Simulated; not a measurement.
# Ag6Sn2, PBE: a self-consistent calculation at fixed positions

Program: an electronic-structure code (development build), plane waves with its own PAW datasets. The cell is strained, with displaced atoms. It was generated, and needn't be a real material.

## Input

Lengths are in Å, energies in eV and positions fractional. Keys for the starting density, mixing and convergence are left out.

```yaml
crystal:
  lattice:
    - [5.816457, -0.062756, -0.042207]
    - [-0.050266, 4.556445, 0.037818]
    - [-0.036664, 0.041015, 5.137978]
  atoms:
    - { symbol: Ag, position: [0.02695, 0.354151, 0.659715] }
    - { symbol: Ag, position: [0.501438, 0.259021, 0.622089] }
    - { symbol: Ag, position: [0.507841, 0.716022, 0.371998] }
    - { symbol: Ag, position: [0.991152, 0.759091, 0.358232] }
    - { symbol: Ag, position: [0.223792, 0.787818, 0.836664] }
    - { symbol: Ag, position: [0.808241, 0.248457, 0.108215] }
    - { symbol: Sn, position: [0.278039, 0.259986, 0.174228] }
    - { symbol: Sn, position: [0.746014, 0.812341, 0.908145] }
kpoints:
  mp_grid: { grid: [3, 4, 4], shift: [0.0, 0.0, 0.5] }
magnetization:
  spin_polarized: false
scf:
  occupations: { method: fermi_dirac }
  lower_state_search: "off"
hamiltonian:
  pseudopotentials: { kind: paw }
  xc: pbe
basis:
  ecutwfc: 420
```

## Result

- Free energy: -57588.1115 eV per cell, -7198.5139 eV per atom (its zero depends on the PAW datasets)
- Energy extrapolated to zero smearing: -57588.0745 eV per cell
- Valence electrons: 142
- k-points at the start of the run: 24
- Spin: not polarised

Electrons near each atom are the smooth valence density's integral over a sphere (radii in Å: Ag 1.40, Sn 1.40). The spheres may overlap, only waves up to 11 Å⁻¹ are summed, and the values aren't ionic charges.

| Atom | Electrons |
|---|---|
| Ag 1 | 18.39 |
| Ag 2 | 18.30 |
| Ag 3 | 18.31 |
| Ag 4 | 18.34 |
| Ag 5 | 18.28 |
| Ag 6 | 18.47 |
| Sn 7 | 12.42 |
| Sn 8 | 12.59 |

Long-wave Fourier components of the smooth valence density, as its integral over the cell times exp(-iG·r), in electrons:

| h k l | d, Å | Re | Im |
|---|---|---|---|
| 1 0 0 | 5.815 | 6.18 | -1.64 |
| 0 0 1 | 5.137 | -6.36 | 0.49 |
| 0 1 0 | 4.555 | -5.62 | 1.67 |
| 1 0 -1 | 3.877 | -2.12 | 5.83 |
| 1 0 1 | 3.823 | 18.2 | 8.46 |
| 1 -1 0 | 3.624 | -8.96 | 0.38 |
| 1 1 0 | 3.549 | 2.41 | 4.30 |
| 0 1 1 | 3.436 | 17.5 | -4.17 |
| 0 1 -1 | 3.381 | 4.52 | -2.03 |
| 1 -1 -1 | 2.992 | -8.50 | 19.6 |
| 1 -1 1 | 2.932 | -2.72 | -7.67 |
| 1 1 1 | 2.925 | 6.09 | -6.75 |
| 1 1 -1 | 2.915 | 11.0 | -1.75 |
| 2 0 0 | 2.908 | 12.3 | 2.43 |

This state isn't known to be the ground state.
